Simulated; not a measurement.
# Sb2Na2Ti2O, r2SCAN: a self-consistent calculation at fixed positions

Program: an electronic-structure code (development build), plane waves with its own PAW datasets. The cell is a slab in vacuum. It was generated, and needn't be a real material.

## Input

Lengths are in Å, energies in eV and positions fractional. Keys for the starting density, mixing and convergence are left out.

```yaml
crystal:
  lattice:
    - [4.277156, 0.0, 0.0]
    - [-0.175309, 4.248377, 0.0]
    - [0.0, 0.0, 21.09407729]
  atoms:
    - { symbol: Sb, position: [0.227657, 0.25101, 0.40814751] }
    - { symbol: Sb, position: [0.193925, 0.273844, 0.59506629] }
    - { symbol: Na, position: [0.674105, 0.796503, 0.63922871] }
    - { symbol: Na, position: [0.713197, 0.752593, 0.36077129] }
    - { symbol: Ti, position: [0.686518, 0.295162, 0.50800649] }
    - { symbol: Ti, position: [0.22733, 0.808976, 0.49913549] }
    - { symbol: O, position: [0.684189, 0.770505, 0.50770708] }
kpoints:
  mp_grid: { grid: [4, 4, 1], shift: [0.5, 0.5, 0.0] }
magnetization:
  spin_polarized: false
scf:
  occupations: { method: fermi_dirac }
hamiltonian:
  pseudopotentials: { kind: paw }
  xc: r2scan
basis:
  ecutwfc: 500
```

## Result

- Free energy: -21558.0133 eV per cell, -3079.7162 eV per atom (its zero depends on the PAW datasets)
- Energy extrapolated to zero smearing: -21557.9505 eV per cell
- Valence electrons: 78
- k-points at the start of the run: 8
- Spin: not polarised

Electrons near each atom are the smooth valence density's integral over a sphere (radii in Å: Sb 1.40, Na 1.40, Ti 1.40, O 0.95). The spheres may overlap, only waves up to 11 Å⁻¹ are summed, and the values aren't ionic charges.

| Atom | Electrons |
|---|---|
| Sb 1 | 13.27 |
| Sb 2 | 13.31 |
| Na 3 | 8.24 |
| Na 4 | 8.21 |
| Ti 5 | 10.94 |
| Ti 6 | 10.98 |
| O 7 | 5.72 |

Long-wave Fourier components of the smooth valence density, as its integral over the cell times exp(-iG·r), in electrons:

| h k l | d, Å | Re | Im |
|---|---|---|---|
| 0 0 1 | 21.094 | -65.8 | 1.08 |
| 0 0 2 | 10.547 | 36.6 | -1.81 |
| 0 0 3 | 7.031 | -7.39 | 2.11 |
| 0 0 4 | 5.274 | -7.47 | -2.11 |
| 1 0 0 | 4.274 | -3.94 | -4.11 |
| 0 1 0 | 4.248 | 1.93 | -3.27 |
| 0 0 5 | 4.219 | 4.44 | 2.14 |
| 1 0 1 | 4.188 | 2.71 | 4.93 |
| 1 0 -1 | 4.188 | 3.42 | 5.43 |
| 0 1 1 | 4.165 | -0.85 | 4.99 |
| 0 1 -1 | 4.165 | -2.02 | 3.94 |
| 1 0 2 | 3.961 | -0.26 | -6.33 |
| 1 0 -2 | 3.961 | -2.47 | -6.52 |
| 0 1 2 | 3.941 | -0.39 | -6.24 |

This state isn't known to be the ground state.
